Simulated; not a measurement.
# Se2IrRu2, r2SCAN with spin-orbit coupling: a self-consistent calculation at fixed positions

Program: an electronic-structure code (development build), plane waves with its own PAW datasets. The cell is a known structure type with other elements put in, at an estimated volume. It was generated, and needn't be a real material.

## Input

Lengths are in Å, energies in eV and positions fractional. Keys for the starting density, mixing and convergence are left out.

```yaml
crystal:
  lattice:
    - [0.0, 3.743508, 0.0]
    - [3.743508, 0.0, 0.0]
    - [1.871754, 1.871754, -6.457263]
  atoms:
    - { symbol: Se, position: [0.36, 0.36, 0.28] }
    - { symbol: Se, position: [0.64, 0.64, 0.72] }
    - { symbol: Ir, position: [0.0, 0.0, 0.0], spin: 1, spin_axis: [0.0, 1.0, 0.0] }
    - { symbol: Ru, position: [0.75, 0.25, 0.5], spin: 2, spin_axis: [0.0, 1.0, 0.0] }
    - { symbol: Ru, position: [0.25, 0.75, 0.5], spin: 2, spin_axis: [0.0, 1.0, 0.0] }
kpoints:
  mp_grid: { grid: [5, 5, 3], shift: [0.5, 0.5, 0.0] }
magnetization:
  noncollinear: true
  spin_orbit: true
scf:
  occupations: { method: fermi_dirac, width: 0.0407 }
hamiltonian:
  pseudopotentials: { kind: paw_fr }
  xc: r2scan
basis:
  ecutwfc: 500
```

## Result

- Free energy: -34637.4768 eV per cell, -6927.4954 eV per atom (its zero depends on the PAW datasets)
- Energy extrapolated to zero smearing: -34637.4683 eV per cell
- Valence electrons: 81
- k-points at the start of the run: 38
- Spin: spinor wavefunctions
- Total spin moment of the cell: about (0.0, 1.3, 0.0) μB

Electrons near each atom are the smooth valence density's integral over a sphere (radii in Å: Se 1.40, Ir 1.40, Ru 1.40). The spheres may overlap, only waves up to 11 Å⁻¹ are summed, and the values aren't ionic charges. The spin moments are the program's own, under a smooth weight round each atom that overlaps its neighbours', so an atom can show some of a neighbour's spin and they needn't add up to the total.

| Atom | Electrons | Spin moment (x, y, z), μB |
|---|---|---|
| Se 1 | 15.59 | 0.00, 0.02, 0.00 |
| Se 2 | 15.59 | 0.00, 0.02, 0.00 |
| Ir 3 | 15.43 | 0.00, 0.89, 0.00 |
| Ru 4 | 15.77 | 0.00, 0.04, 0.00 |
| Ru 5 | 15.77 | 0.00, 0.04, 0.00 |

Long-wave Fourier components of the smooth valence density, as its integral over the cell times exp(-iG·r), in electrons:

| h k l | d, Å | Re | Im |
|---|---|---|---|
| 0 0 1 | 6.457 | -18.8 | 0.00 |
| 0 1 0 | 3.595 | -3.74 | 0.00 |
| 0 1 1 | 3.595 | -3.74 | 0.00 |
| 1 0 0 | 3.595 | -3.74 | 0.00 |
| 1 0 1 | 3.595 | -3.74 | 0.00 |
| 0 0 2 | 3.229 | 10.3 | 0.00 |
| 0 1 2 | 2.825 | 27.6 | 0.00 |
| 0 1 -1 | 2.825 | 27.6 | 0.00 |
| 1 0 2 | 2.825 | 27.6 | 0.00 |
| 1 0 -1 | 2.825 | 27.6 | 0.00 |
| 1 1 1 | 2.647 | 11.4 | 0.00 |
| 1 -1 0 | 2.647 | 11.4 | 0.00 |
| 1 1 0 | 2.449 | 20.0 | 0.00 |
| 1 1 2 | 2.449 | 20.0 | 0.00 |

This state isn't known to be the ground state.
